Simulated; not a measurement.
# Pt5ScMn, PBEsol: a self-consistent calculation at fixed positions

Program: an electronic-structure code (development build), plane waves with its own PAW datasets. The cell is a known structure type with other elements put in, at an estimated volume. It was generated, and needn't be a real material.

## Input

Lengths are in Å, energies in eV and positions fractional. Keys for the starting density, mixing and convergence are left out.

```yaml
crystal:
  lattice:
    - [3.885326, 0.0, 0.0]
    - [0.0, 3.885326, 0.0]
    - [0.0, 0.0, 7.009857]
  atoms:
    - { symbol: Pt, position: [0.0, 0.5, 0.27938] }
    - { symbol: Pt, position: [0.5, 0.0, 0.27938] }
    - { symbol: Pt, position: [0.0, 0.5, 0.72062] }
    - { symbol: Pt, position: [0.5, 0.0, 0.72062] }
    - { symbol: Pt, position: [0.0, 0.0, 0.0] }
    - { symbol: Sc, position: [0.0, 0.0, 0.5] }
    - { symbol: Mn, position: [0.5, 0.5, 0.0] }
kpoints:
  mp_grid: { grid: [5, 5, 3], shift: [0.0, 0.0, 0.0] }
magnetization:
  spin_polarized: false
scf:
  occupations: { method: fermi_dirac }
  lower_state_search: "off"
hamiltonian:
  pseudopotentials: { kind: paw }
  xc: pbesol
basis:
  ecutwfc: 420
```

## Result

- Free energy: -67899.6233 eV per cell, -9699.9462 eV per atom (its zero depends on the PAW datasets)
- Energy extrapolated to zero smearing: -67899.4793 eV per cell
- Valence electrons: 116
- k-points at the start of the run: 12
- Spin: not polarised

Electrons near each atom are the smooth valence density's integral over a sphere (radii in Å: Pt 1.40, Sc 1.40, Mn 1.40). The spheres may overlap, only waves up to 11 Å⁻¹ are summed, and the values aren't ionic charges.

| Atom | Electrons |
|---|---|
| Pt 1 | 17.20 |
| Pt 2 | 17.20 |
| Pt 3 | 17.20 |
| Pt 4 | 17.20 |
| Pt 5 | 17.10 |
| Sc 6 | 10.77 |
| Mn 7 | 14.49 |

Long-wave Fourier components of the smooth valence density, as its integral over the cell times exp(-iG·r), in electrons:

| h k l | d, Å | Re | Im |
|---|---|---|---|
| 0 0 1 | 7.010 | 8.38 | 0.00 |
| 0 1 0 | 3.885 | 8.99 | 0.00 |
| 1 0 0 | 3.885 | 8.99 | 0.00 |
| 0 0 2 | 3.505 | -15.0 | 0.00 |
| 0 1 1 | 3.398 | -6.13 | 0.00 |
| 0 1 -1 | 3.398 | -6.13 | 0.00 |
| 1 0 1 | 3.398 | -6.13 | 0.00 |
| 1 0 -1 | 3.398 | -6.13 | 0.00 |
| 1 1 0 | 2.747 | -14.0 | 0.00 |
| 1 -1 0 | 2.747 | -14.0 | 0.00 |
| 0 1 2 | 2.603 | 5.50 | 0.00 |
| 0 1 -2 | 2.603 | 5.50 | 0.00 |
| 1 0 2 | 2.603 | 5.50 | 0.00 |
| 1 0 -2 | 2.603 | 5.50 | 0.00 |

This state isn't known to be the ground state.
